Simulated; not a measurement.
# NiMnTiSb, PBE: a self-consistent calculation at fixed positions

Program: an electronic-structure code (development build), plane waves with its own PAW datasets. The cell is a known structure type with other elements put in, at an estimated volume, with no exact symmetry. It was generated, and needn't be a real material.

## Input

Lengths are in Å, energies in eV and positions fractional. Keys for the starting density, mixing and convergence are left out.

```yaml
crystal:
  lattice:
    - [-0.1622268, 3.14386725, 3.12230285]
    - [3.12854667, -0.19496376, 2.99148863]
    - [2.98389562, 3.17062959, -0.13982709]
  atoms:
    - { symbol: Ni, position: [0.005740884, 0.99228871, 0.017722898], spin: 1.18, spin_axis: [0.0, 0.0, 1.0] }
    - { symbol: Mn, position: [0.253499349, 0.267489942, 0.232760154], spin: 2.66, spin_axis: [0.86603, 0.0, 0.5] }
    - { symbol: Ti, position: [0.498832636, 0.528237935, 0.499157826] }
    - { symbol: Sb, position: [0.7239689, 0.773282211, 0.728315416] }
kpoints:
  mp_grid: { grid: [5, 5, 5], shift: [0.0, 0.5, 0.5] }
magnetization:
  noncollinear: true
  spin_orbit: false
scf:
  occupations: { method: fermi_dirac }
hamiltonian:
  pseudopotentials: { kind: paw }
  xc: pbe
basis:
  ecutwfc: 420
```

## Result

The moments were held by a constraint that the input above leaves out: spin_locking {"lock_directions": true}.

- Free energy: -18722.4419 eV per cell, -4680.6105 eV per atom (its zero depends on the PAW datasets)
- Energy extrapolated to zero smearing: -18722.3814 eV per cell
- Valence electrons: 60
- k-points at the start of the run: 63
- Spin: spinor wavefunctions
- Total spin moment of the cell: about (2.0, 0.0, 1.3) μB

Electrons near each atom are the smooth valence density's integral over a sphere (radii in Å: Ni 1.38, Mn 1.40, Ti 1.40, Sb 1.40). The spheres may overlap, only waves up to 11 Å⁻¹ are summed, and the values aren't ionic charges. The spin moments are the program's own, under a smooth weight round each atom that overlaps its neighbours', so an atom can show some of a neighbour's spin and they needn't add up to the total.

| Atom | Electrons | Spin moment (x, y, z), μB |
|---|---|---|
| Ni 1 | 17.59 | 0.01, 0.00, 0.21 |
| Mn 2 | 14.34 | 2.60, 0.00, 1.50 |
| Ti 3 | 11.16 | -0.66, 0.00, -0.38 |
| Sb 4 | 13.37 | -0.01, 0.00, -0.01 |

Long-wave Fourier components of the smooth valence density, as its integral over the cell times exp(-iG·r), in electrons:

| h k l | d, Å | Re | Im |
|---|---|---|---|
| 1 0 0 | 3.761 | 4.38 | -2.01 |
| 0 1 0 | 3.736 | 6.70 | 0.93 |
| 0 0 1 | 3.672 | 6.14 | -3.03 |
| 1 1 1 | 3.471 | 8.21 | 1.43 |
| 1 0 1 | 3.247 | 1.91 | -5.76 |
| 0 1 1 | 3.129 | 1.49 | -2.11 |
| 1 1 0 | 3.123 | 1.62 | 0.11 |
| 1 -1 0 | 2.343 | 32.9 | 2.97 |
| 0 1 -1 | 2.297 | 32.0 | -2.93 |
| 1 0 -1 | 2.265 | 32.3 | -0.03 |
| 2 1 1 | 2.207 | 31.0 | -0.72 |
| 1 1 2 | 2.173 | 30.4 | -0.66 |
| 1 2 1 | 2.160 | 30.4 | -3.36 |
| 1 -1 1 | 2.000 | 4.42 | -5.03 |
